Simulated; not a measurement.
# O4YSbAg2, PBE: a self-consistent calculation at fixed positions

Program: an electronic-structure code (development build), plane waves with its own PAW datasets. The cell is a known structure type with other elements put in, at an estimated volume. It was generated, and needn't be a real material.

## Input

Lengths are in Å, energies in eV and positions fractional. Keys for the starting density, mixing and convergence are left out.

```yaml
crystal:
  lattice:
    - [3.620222, 0.0, 0.0]
    - [0.0, 3.620222, 0.0]
    - [0.0, 0.0, 8.35624]
  atoms:
    - { symbol: O, position: [0.5, 0.0, 0.846] }
    - { symbol: O, position: [0.0, 0.5, 0.846] }
    - { symbol: O, position: [0.5, 0.0, 0.154] }
    - { symbol: O, position: [0.0, 0.5, 0.154] }
    - { symbol: "Y", position: [0.0, 0.0, 0.0] }
    - { symbol: Sb, position: [0.0, 0.0, 0.5] }
    - { symbol: Ag, position: [0.5, 0.5, 0.7193] }
    - { symbol: Ag, position: [0.5, 0.5, 0.2807] }
kpoints:
  mp_grid: { grid: [5, 5, 2], shift: [0.0, 0.0, 0.5] }
magnetization:
  spin_polarized: false
scf:
  occupations: { method: fermi_dirac, width: 0.0671 }
  lower_state_search: "off"
hamiltonian:
  pseudopotentials: { kind: paw }
  xc: pbe
basis:
  ecutwfc: 420
```

## Result

- Free energy: -27779.3746 eV per cell, -3472.4218 eV per atom (its zero depends on the PAW datasets)
- Energy extrapolated to zero smearing: -27779.3388 eV per cell
- Valence electrons: 88
- k-points at the start of the run: 6
- Spin: not polarised

Electrons near each atom are the smooth valence density's integral over a sphere (radii in Å: O 0.95, Y 1.40, Sb 1.40, Ag 1.40). The spheres may overlap, only waves up to 11 Å⁻¹ are summed, and the values aren't ionic charges.

| Atom | Electrons |
|---|---|
| O 1 | 5.67 |
| O 2 | 5.67 |
| O 3 | 5.67 |
| O 4 | 5.67 |
| Y 5 | 9.43 |
| Sb 6 | 12.82 |
| Ag 7 | 18.31 |
| Ag 8 | 18.31 |

Long-wave Fourier components of the smooth valence density, as its integral over the cell times exp(-iG·r), in electrons:

| h k l | d, Å | Re | Im |
|---|---|---|---|
| 0 0 1 | 8.356 | 2.40 | 0.00 |
| 0 0 2 | 4.178 | -17.1 | 0.00 |
| 0 1 0 | 3.620 | -11.6 | 0.00 |
| 1 0 0 | 3.620 | -11.6 | 0.00 |
| 0 1 1 | 3.322 | 1.78 | 0.00 |
| 0 1 -1 | 3.322 | 1.78 | 0.00 |
| 1 0 1 | 3.322 | 1.78 | 0.00 |
| 1 0 -1 | 3.322 | 1.78 | 0.00 |
| 0 0 3 | 2.785 | -6.99 | 0.00 |
| 0 1 2 | 2.736 | 34.5 | 0.00 |
| 0 1 -2 | 2.736 | 34.5 | 0.00 |
| 1 0 2 | 2.736 | 34.5 | 0.00 |
| 1 0 -2 | 2.736 | 34.5 | 0.00 |
| 1 1 0 | 2.560 | 18.1 | 0.00 |

This state isn't known to be the ground state.
